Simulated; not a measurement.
# ReF4, PBE: a self-consistent calculation at fixed positions

Program: an electronic-structure code (development build), plane waves with its own PAW datasets. The system is an isolated atom, molecule or cluster in a periodic box.

## Input

Lengths are in Å, energies in eV and positions fractional. Keys for the starting density, mixing and convergence are left out.

```yaml
crystal:
  lattice:
    - [12.907553, 0.0, 0.0]
    - [0.0, 12.907553, 0.0]
    - [0.0, 0.0, 12.907553]
  atoms:
    - { symbol: Re, position: [0.5, 0.5, 0.5] }
    - { symbol: F, position: [0.587857862, 0.587857862, 0.587857862] }
    - { symbol: F, position: [0.587857862, 0.412142138, 0.412142138] }
    - { symbol: F, position: [0.412142138, 0.587857862, 0.412142138] }
    - { symbol: F, position: [0.412142138, 0.412142138, 0.587857862] }
kpoints:
  mp_grid: { grid: [1, 1, 1], shift: [0.0, 0.0, 0.0] }
magnetization:
  spin_polarized: false
scf:
  occupations: { method: fermi_dirac }
  lower_state_search: "off"
hamiltonian:
  pseudopotentials: { kind: paw }
  xc: pbe
basis:
  ecutwfc: 420
```

## Result

- Free energy: -14097.1663 eV per cell, -2819.4333 eV per atom (its zero depends on the PAW datasets)
- Energy extrapolated to zero smearing: -14097.0538 eV per cell
- Valence electrons: 43
- k-points at the start of the run: 1
- Spin: not polarised

Electrons near each atom are the smooth valence density's integral over a sphere (radii in Å: Re 1.40, F 0.96). The spheres may overlap, only waves up to 11 Å⁻¹ are summed, and the values aren't ionic charges.

| Atom | Electrons |
|---|---|
| Re 1 | 13.58 |
| F 2 | 6.63 |
| F 3 | 6.63 |
| F 4 | 6.63 |
| F 5 | 6.63 |

Long-wave Fourier components of the smooth valence density, as its integral over the cell times exp(-iG·r), in electrons:

| h k l | d, Å | Re | Im |
|---|---|---|---|
| 0 0 1 | 12.908 | -37.8 | 0.00 |
| 0 1 0 | 12.908 | -37.8 | 0.00 |
| 1 0 0 | 12.908 | -37.8 | 0.00 |
| 0 1 1 | 9.127 | 33.4 | 0.00 |
| 0 1 -1 | 9.127 | 33.4 | 0.00 |
| 1 0 1 | 9.127 | 33.4 | 0.00 |
| 1 0 -1 | 9.127 | 33.4 | 0.00 |
| 1 1 0 | 9.127 | 33.4 | 0.00 |
| 1 -1 0 | 9.127 | 33.4 | 0.00 |
| 1 1 1 | 7.452 | -29.7 | -3.99 |
| 1 1 -1 | 7.452 | -29.7 | 3.99 |
| 1 -1 1 | 7.452 | -29.7 | 3.99 |
| 1 -1 -1 | 7.452 | -29.7 | -3.99 |
| 0 0 2 | 6.454 | 24.5 | 0.00 |

This state isn't known to be the ground state.
